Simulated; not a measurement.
# O6CaBa2W, PBE: a self-consistent calculation at fixed positions

Program: an electronic-structure code (development build), plane waves with its own PAW datasets. The cell is strained, with displaced atoms. It was generated, and needn't be a real material.

## Input

Lengths are in Å, energies in eV and positions fractional. Keys for the starting density, mixing and convergence are left out.

```yaml
crystal:
  lattice:
    - [-0.006441, 5.694748, 0.006988]
    - [5.875806, -0.006441, 0.088399]
    - [2.872095, 2.839206, -4.099976]
  atoms:
    - { symbol: O, position: [0.259038, 0.179962, 0.055849] }
    - { symbol: O, position: [0.208886, 0.718157, 0.983641] }
    - { symbol: O, position: [0.735254, 0.757384, 0.000741] }
    - { symbol: O, position: [0.785742, 0.302968, 0.971211] }
    - { symbol: Ca, position: [0.545855, 0.525956, 0.955315] }
    - { symbol: Ba, position: [0.749418, 0.226064, 0.52256] }
    - { symbol: Ba, position: [0.278877, 0.778046, 0.478057] }
    - { symbol: W, position: [0.016323, 0.01662, 0.981345] }
    - { symbol: O, position: [0.235411, 0.186819, 0.534843] }
    - { symbol: O, position: [0.777231, 0.710381, 0.444284] }
kpoints:
  mp_grid: { grid: [4, 4, 4], shift: [0.0, 0.5, 0.5] }
magnetization:
  spin_polarized: false
scf:
  occupations: { method: fermi_dirac }
  lower_state_search: "off"
hamiltonian:
  pseudopotentials: { kind: paw }
  xc: pbe
basis:
  ecutwfc: 420
```

## Result

- Free energy: -27514.8218 eV per cell, -2751.4822 eV per atom (its zero depends on the PAW datasets)
- Energy extrapolated to zero smearing: -27514.8218 eV per cell
- Valence electrons: 80
- k-points at the start of the run: 32
- Spin: not polarised

Electrons near each atom are the smooth valence density's integral over a sphere (radii in Å: O 0.95, Ca 1.40, Ba 1.40, W 1.40). The spheres may overlap, only waves up to 11 Å⁻¹ are summed, and the values aren't ionic charges.

| Atom | Electrons |
|---|---|
| O 1 | 5.69 |
| O 2 | 5.68 |
| O 3 | 5.73 |
| O 4 | 5.71 |
| Ca 5 | 9.58 |
| Ba 6 | 7.42 |
| Ba 7 | 7.48 |
| W 8 | 12.84 |
| O 9 | 5.74 |
| O 10 | 5.72 |

Long-wave Fourier components of the smooth valence density, as the integral over the cell of the density times exp(-iG·r), in electrons:

| h k l | d, Å | Re | Im |
|---|---|---|---|
| 0 1 0 | 4.863 | 5.17 | 1.31 |
| 0 1 1 | 4.726 | 2.72 | -0.04 |
| 1 0 0 | 4.700 | 4.87 | 1.24 |
| 1 0 1 | 4.689 | 3.12 | 1.08 |
| 0 0 1 | 4.146 | 16.1 | 2.10 |
| 1 -1 0 | 4.093 | 14.7 | -6.40 |
| 1 1 1 | 4.084 | 14.2 | 3.14 |
| 1 1 0 | 2.943 | 9.11 | -9.31 |
| 1 -1 1 | 2.941 | 9.31 | -0.98 |
| 0 2 1 | 2.937 | 9.55 | 2.84 |
| 1 -1 -1 | 2.885 | 10.6 | 0.53 |
| 1 1 2 | 2.877 | 10.3 | -0.09 |
| 2 0 1 | 2.847 | 10.8 | -3.66 |
| 0 1 -1 | 2.531 | -2.28 | 1.77 |

This state isn't known to be the ground state.
